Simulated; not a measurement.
# IrCd2Na3Cl6, PBE: a self-consistent calculation at fixed positions

Program: an electronic-structure code (development build), plane waves with its own PAW datasets. The cell is a known structure type with other elements put in, then strained and with its atoms displaced. It was generated, and needn't be a real material.

## Input

Lengths are in Å, energies in eV and positions fractional. Keys for the starting density, mixing and convergence are left out.

```yaml
crystal:
  lattice:
    - [3.446483, 5.628565, -0.012175]
    - [3.424437, -5.615803, -0.061211]
    - [2.424424, -0.02243, -6.468004]
  atoms:
    - { symbol: Ir, position: [0.996201, 0.997063, 0.996495] }
    - { symbol: Cd, position: [0.678411, 0.344501, 0.99005] }
    - { symbol: Cd, position: [0.33345, 0.668791, 0.010846] }
    - { symbol: Na, position: [0.505514, 0.503835, 0.507154] }
    - { symbol: Na, position: [0.832598, 0.163641, 0.505453] }
    - { symbol: Na, position: [0.167202, 0.839603, 0.498862] }
    - { symbol: Cl, position: [0.647479, 0.929987, 0.227204] }
    - { symbol: Cl, position: [0.078649, 0.364679, 0.780859] }
    - { symbol: Cl, position: [0.358951, 0.07962, 0.789524] }
    - { symbol: Cl, position: [0.933365, 0.640555, 0.219135] }
    - { symbol: Cl, position: [0.776713, 0.770577, 0.799047] }
    - { symbol: Cl, position: [0.211758, 0.216386, 0.222746] }
kpoints:
  mp_grid: { grid: [3, 3, 3], shift: [0.5, 0.5, 0.0] }
magnetization:
  spin_polarized: false
scf:
  occupations: { method: fermi_dirac }
  lower_state_search: "off"
hamiltonian:
  pseudopotentials: { kind: paw }
  xc: pbe
basis:
  ecutwfc: 420
```

## Result

- Free energy: -39387.0073 eV per cell, -3282.2506 eV per atom (its zero depends on the PAW datasets)
- Energy extrapolated to zero smearing: -39386.8648 eV per cell
- Valence electrons: 126
- k-points at the start of the run: 14
- Spin: not polarised

Electrons near each atom are the smooth valence density's integral over a sphere (radii in Å: Ir 1.40, Cd 1.40, Na 1.40, Cl 1.28). The spheres may overlap, only waves up to 11 Å⁻¹ are summed, and the values aren't ionic charges.

| Atom | Electrons |
|---|---|
| Ir 1 | 16.24 |
| Cd 2 | 18.68 |
| Cd 3 | 18.68 |
| Na 4 | 8.30 |
| Na 5 | 8.27 |
| Na 6 | 8.26 |
| Cl 7 | 6.33 |
| Cl 8 | 6.34 |
| Cl 9 | 6.35 |
| Cl 10 | 6.33 |
| Cl 11 | 6.34 |
| Cl 12 | 6.29 |

Long-wave Fourier components of the smooth valence density, as its integral over the cell times exp(-iG·r), in electrons:

| h k l | d, Å | Re | Im |
|---|---|---|---|
| 0 0 1 | 6.442 | 34.1 | 0.48 |
| 1 -1 0 | 5.622 | 3.50 | -0.16 |
| 1 0 0 | 5.583 | 3.48 | 1.05 |
| 0 1 0 | 5.551 | 1.17 | 1.01 |
| 0 1 1 | 5.075 | 1.33 | 0.51 |
| 1 0 1 | 5.069 | -0.42 | 0.38 |
| 1 -1 -1 | 4.254 | -4.29 | -1.08 |
| 1 -1 1 | 4.218 | -0.37 | 0.33 |
| 1 0 -1 | 3.690 | -1.70 | 1.19 |
| 0 1 -1 | 3.669 | -7.64 | 1.82 |
| 1 1 1 | 3.400 | 18.2 | -0.92 |
| 0 1 2 | 3.272 | -3.81 | 2.82 |
| 1 0 2 | 3.262 | -8.59 | 1.96 |
| 2 -1 0 | 3.245 | 16.8 | -0.47 |

This state isn't known to be the ground state.
